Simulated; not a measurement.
# PtSnHf, r2SCAN: a self-consistent calculation at fixed positions

Program: an electronic-structure code (development build), plane waves with its own PAW datasets. The cell matches entry 1522662 of the Crystallography Open Database, at 0.991 times its volume per atom.

## Input

Lengths are in Å, energies in eV and positions fractional. Keys for the starting density, mixing and convergence are left out.

```yaml
crystal:
  lattice:
    - [0.0, 3.14572, 3.14572]
    - [3.14572, 0.0, 3.14572]
    - [3.14572, 3.14572, 0.0]
  atoms:
    - { symbol: Pt, position: [0.5, 0.5, 0.5] }
    - { symbol: Sn, position: [0.0, 0.0, 0.0] }
    - { symbol: Hf, position: [0.25, 0.25, 0.25] }
kpoints:
  mp_grid: { grid: [5, 5, 5], shift: [0.0, 0.0, 0.0] }
magnetization:
  spin_polarized: false
scf:
  occupations: { method: fermi_dirac }
  lower_state_search: "off"
hamiltonian:
  pseudopotentials: { kind: paw }
  xc: r2scan
basis:
  ecutwfc: 500
```

## Result

- Free energy: -34309.1737 eV per cell, -11436.3912 eV per atom (its zero depends on the PAW datasets)
- Energy extrapolated to zero smearing: -34309.1514 eV per cell
- Valence electrons: 58
- k-points at the start of the run: 10
- Spin: not polarised

Electrons near each atom are the smooth valence density's integral over a sphere (radii in Å: Pt 1.40, Sn 1.40, Hf 1.40). The spheres may overlap, only waves up to 11 Å⁻¹ are summed, and the values aren't ionic charges.

| Atom | Electrons |
|---|---|
| Pt 1 | 17.11 |
| Sn 2 | 12.56 |
| Hf 3 | 24.27 |

Long-wave Fourier components of the smooth valence density, as its integral over the cell times exp(-iG·r), in electrons:

| h k l | d, Å | Re | Im |
|---|---|---|---|
| 0 0 1 | 3.632 | -3.21 | -19.4 |
| 0 1 0 | 3.632 | -3.21 | -19.4 |
| 1 0 0 | 3.632 | -3.21 | -19.4 |
| 1 1 1 | 3.632 | -3.21 | 19.4 |
| 0 1 1 | 3.146 | 1.90 | 0.00 |
| 1 0 1 | 3.146 | 1.90 | 0.00 |
| 1 1 0 | 3.146 | 1.90 | 0.00 |
| 0 1 -1 | 2.224 | 27.2 | 0.00 |
| 1 0 -1 | 2.224 | 27.2 | 0.00 |
| 1 1 2 | 2.224 | 27.2 | 0.00 |
| 1 2 1 | 2.224 | 27.2 | 0.00 |
| 1 -1 0 | 2.224 | 27.2 | 0.00 |
| 2 1 1 | 2.224 | 27.2 | 0.00 |
| 0 1 2 | 1.897 | -0.92 | 11.3 |

This state isn't known to be the ground state.
